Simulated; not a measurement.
# Ba3Tm4O9, r2SCAN: a self-consistent calculation at fixed positions

Program: an electronic-structure code (development build), plane waves with its own PAW datasets. The cell matches entry 2002469 of the Crystallography Open Database, at 1.032 times its volume per atom.

## Input

Lengths are in Å, energies in eV and positions fractional. Keys for the starting density, mixing and convergence are left out.

```yaml
crystal:
  lattice:
    - [3.059606, 5.299389, 0.0]
    - [-3.059606, 5.299389, 0.0]
    - [0.0, -3.532926, 8.406458]
  atoms:
    - { symbol: Ba, position: [0.0, 0.0, 0.0] }
    - { symbol: Ba, position: [0.1628, 0.1628, 0.4884] }
    - { symbol: Ba, position: [0.5771, 0.5771, 0.7313] }
    - { symbol: Tm, position: [0.4251, 0.4251, 0.2753] }
    - { symbol: Tm, position: [0.8658, 0.8658, 0.5974] }
    - { symbol: Tm, position: [0.7382, 0.7382, 0.2146] }
    - { symbol: Tm, position: [0.3015, 0.3015, 0.9045] }
    - { symbol: O, position: [0.142, 0.019, 0.744] }
    - { symbol: O, position: [0.583, 0.142, 0.744] }
    - { symbol: O, position: [0.019, 0.583, 0.744] }
    - { symbol: O, position: [0.125, 0.573, 0.411] }
    - { symbol: O, position: [0.713, 0.125, 0.411] }
    - { symbol: O, position: [0.573, 0.713, 0.411] }
    - { symbol: O, position: [0.038, 0.435, 0.084] }
    - { symbol: O, position: [0.611, 0.038, 0.084] }
    - { symbol: O, position: [0.435, 0.611, 0.084] }
kpoints:
  mp_grid: { grid: [4, 4, 2], shift: [0.0, 0.0, 0.5] }
magnetization:
  spin_polarized: false
scf:
  occupations: { method: fermi_dirac }
  lower_state_search: standard
hamiltonian:
  pseudopotentials: { kind: paw }
  xc: r2scan
basis:
  ecutwfc: 500
```

## Result

- Free energy: -74725.0006 eV per cell, -4670.3125 eV per atom (its zero depends on the PAW datasets)
- Energy extrapolated to zero smearing: -74724.3494 eV per cell
- Valence electrons: 176
- k-points at the start of the run: 16
- Spin: not polarised

Electrons near each atom are the smooth valence density's integral over a sphere (radii in Å: Ba 1.40, Tm 1.40, O 0.95). The spheres may overlap, only waves up to 11 Å⁻¹ are summed, and the values aren't ionic charges.

| Atom | Electrons |
|---|---|
| Ba 1 | 7.43 |
| Ba 2 | 7.40 |
| Ba 3 | 7.37 |
| Tm 4 | 20.97 |
| Tm 5 | 21.04 |
| Tm 6 | 20.96 |
| Tm 7 | 20.93 |
| O 8 | 5.69 |
| O 9 | 5.70 |
| O 10 | 5.70 |
| O 11 | 5.67 |
| O 12 | 5.67 |
| O 13 | 5.67 |
| O 14 | 5.68 |
| O 15 | 5.68 |
| O 16 | 5.68 |

Long-wave Fourier components of the smooth valence density, as the integral over the cell of the density times exp(-iG·r), in electrons:

| h k l | d, Å | Re | Im |
|---|---|---|---|
| 0 0 1 | 8.406 | 0.14 | -10.5 |
| 1 0 0 | 5.186 | -10.0 | 5.95 |
| 1 1 -1 | 5.186 | -10.0 | -5.95 |
| 0 1 0 | 5.186 | -10.1 | 5.96 |
| 0 1 -1 | 4.886 | -24.3 | -43.5 |
| 1 0 -1 | 4.886 | -24.3 | -43.5 |
| 1 1 0 | 4.886 | -24.3 | 43.5 |
| 0 0 2 | 4.203 | -16.4 | -3.54 |
| 0 1 1 | 4.057 | 2.10 | 4.46 |
| 1 0 1 | 4.057 | 2.10 | 4.46 |
| 1 1 -2 | 4.057 | 2.09 | -4.46 |
| 0 1 -2 | 3.654 | -12.7 | 5.83 |
| 1 0 -2 | 3.654 | -12.7 | 5.82 |
| 1 1 1 | 3.654 | -12.7 | -5.82 |

This state isn't known to be the ground state. Spin polarisation was switched off, and a magnetic state may lie much lower.
